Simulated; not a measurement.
# F, r2SCAN: a self-consistent calculation at fixed positions

Program: an electronic-structure code (development build), plane waves with its own PAW datasets. The system is an isolated atom, molecule or cluster in a periodic box.

## Input

Lengths are in Å, energies in eV and positions fractional. Keys for the starting density, mixing and convergence are left out.

```yaml
crystal:
  lattice:
    - [9.049003, 0.0, 0.0]
    - [0.0, 9.226364, 0.0]
    - [0.0, 0.0, 10.716773]
  atoms:
    - { symbol: F, position: [0.722483, 0.503445, 0.733312] }
kpoints:
  mp_grid: { grid: [1, 1, 1], shift: [0.0, 0.0, 0.0] }
magnetization:
  spin_polarized: false
scf:
  occupations: { method: gaussian, width: 0.0275 }
  lower_state_search: "off"
hamiltonian:
  pseudopotentials: { kind: paw }
  xc: r2scan
basis:
  ecutwfc: 500
```

## Result

- Free energy: -804.6448 eV per cell, -804.6448 eV per atom (its zero depends on the PAW datasets)
- Energy extrapolated to zero smearing: -804.6302 eV per cell
- Valence electrons: 7
- k-points at the start of the run: 1
- Spin: not polarised

Electrons near each atom are the smooth valence density's integral over a sphere (radii in Å: F 0.96). The spheres may overlap, only waves up to 11 Å⁻¹ are summed, and the values aren't ionic charges.

| Atom | Electrons |
|---|---|
| F 1 | 6.26 |

Long-wave Fourier components of the smooth valence density, as its integral over the cell times exp(-iG·r), in electrons:

| h k l | d, Å | Re | Im |
|---|---|---|---|
| 0 0 1 | 10.717 | -0.71 | 6.80 |
| 0 1 0 | 9.226 | -6.78 | 0.15 |
| 1 0 0 | 9.049 | -1.16 | 6.67 |
| 0 1 1 | 6.992 | 0.55 | -6.60 |
| 0 1 -1 | 6.992 | 0.84 | 6.57 |
| 1 0 1 | 6.914 | -6.36 | -1.81 |
| 1 0 -1 | 6.914 | 6.60 | 0.45 |
| 1 1 0 | 6.460 | 0.99 | -6.48 |
| 1 -1 0 | 6.460 | 1.27 | -6.44 |
| 1 1 1 | 5.533 | 6.20 | 1.62 |
| 1 1 -1 | 5.533 | -6.40 | -0.30 |
| 1 -1 1 | 5.533 | 6.13 | 1.89 |
| 1 -1 -1 | 5.533 | -6.38 | -0.57 |
| 0 0 2 | 5.358 | -6.23 | -1.33 |

This state isn't known to be the ground state.
